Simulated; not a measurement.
# Ti4Y2O10, PBE +U: a self-consistent calculation at fixed positions

Program: an electronic-structure code (development build), plane waves with its own PAW datasets. The cell is a known structure type with other elements put in, then strained and with its atoms displaced. It was generated, and needn't be a real material.

## Input

Lengths are in Å, energies in eV and positions fractional. Keys for the starting density, mixing and convergence are left out.

```yaml
crystal:
  lattice:
    - [-0.03805, 5.292827, -0.017825]
    - [5.269238, -2.684447, -0.039243]
    - [2.780768, 0.003595, -7.01764]
  atoms:
    - { symbol: Ti, position: [0.64049, 0.258925, 0.771999], spin: 1.0 }
    - { symbol: Ti, position: [0.362754, 0.7307, 0.710526], spin: 1.0 }
    - { symbol: Ti, position: [0.373144, 0.722131, 0.219347], spin: 1.0 }
    - { symbol: Ti, position: [0.62277, 0.259777, 0.276646], spin: 1.0 }
    - { symbol: "Y", position: [0.018313, 0.010823, 0.003058] }
    - { symbol: "Y", position: [0.997813, 0.991652, 0.516253] }
    - { symbol: O, position: [0.021865, 0.375889, 0.350588] }
    - { symbol: O, position: [0.632225, 0.633397, 0.157445] }
    - { symbol: O, position: [0.981023, 0.619447, 0.653003] }
    - { symbol: O, position: [0.342681, 0.367691, 0.846093] }
    - { symbol: O, position: [0.272994, 0.856695, 0.93581] }
    - { symbol: O, position: [0.450275, 0.164808, 0.549243] }
    - { symbol: O, position: [0.728786, 0.160037, 0.063532] }
    - { symbol: O, position: [0.586746, 0.859171, 0.429395] }
    - { symbol: O, position: [0.829311, 0.998277, 0.760154] }
    - { symbol: O, position: [0.18479, 0.987193, 0.255432] }
kpoints:
  mp_grid: { grid: [4, 4, 3], shift: [0.0, 0.0, 0.0] }
magnetization:
  spin_polarized: true
scf:
  occupations: { method: fermi_dirac }
hamiltonian:
  pseudopotentials: { kind: paw }
  xc: pbe
  hubbard:
    projectors: all-electron-ortho-atomic
    sites: [{ species: Ti, l: d, u_eff: 6.45 }]
basis:
  ecutwfc: 420
```

## Result

- Free energy: -23373.2799 eV per cell, -1460.8300 eV per atom (its zero depends on the PAW datasets)
- Energy extrapolated to zero smearing: -23373.2799 eV per cell
- Valence electrons: 130
- k-points at the start of the run: 26
- Spin: collinear
- Total spin moment of the cell: about 2.0 μB

Electrons near each atom are the smooth valence density's integral over a sphere (radii in Å: Ti 1.40, Y 1.40, O 0.95). The spheres may overlap, only waves up to 11 Å⁻¹ are summed, and the values aren't ionic charges. The spin moments are the program's own, from other spheres that don't overlap.

| Atom | Electrons | Spin moment, μB |
|---|---|---|
| Ti 1 | 10.96 | 0.04 |
| Ti 2 | 11.12 | 0.69 |
| Ti 3 | 11.39 | 0.03 |
| Ti 4 | 11.15 | 0.72 |
| Y 5 | 9.81 | 0.00 |
| Y 6 | 9.58 | 0.00 |
| O 7 | 5.78 | -0.01 |
| O 8 | 5.84 | -0.01 |
| O 9 | 5.84 | -0.01 |
| O 10 | 5.82 | -0.01 |
| O 11 | 5.76 | -0.01 |
| O 12 | 5.79 | -0.01 |
| O 13 | 5.74 | -0.02 |
| O 14 | 5.77 | -0.01 |
| O 15 | 5.79 | -0.01 |
| O 16 | 5.77 | -0.01 |

Long-wave Fourier components of the smooth valence density, as its integral over the cell times exp(-iG·r), in electrons:

| h k l | d, Å | Re | Im |
|---|---|---|---|
| 0 0 1 | 6.992 | -1.01 | -0.12 |
| 0 1 1 | 4.965 | 1.30 | -0.19 |
| 0 1 0 | 4.863 | 20.4 | -0.63 |
| 1 -1 0 | 4.680 | -12.0 | 0.71 |
| 1 0 0 | 4.618 | -11.8 | -0.54 |
| 1 -1 -1 | 4.249 | 1.63 | 0.81 |
| 1 0 1 | 4.230 | 0.16 | 1.91 |
| 1 -1 1 | 3.608 | 5.42 | 0.28 |
| 1 0 -1 | 3.562 | -3.26 | -4.12 |
| 0 1 2 | 3.541 | 31.9 | 0.27 |
| 0 0 2 | 3.496 | -19.7 | -1.28 |
| 0 1 -1 | 3.432 | 0.25 | -1.06 |
| 1 0 2 | 3.074 | 20.9 | -0.19 |
| 1 -1 -2 | 3.071 | 19.2 | -1.80 |

This state isn't known to be the ground state.
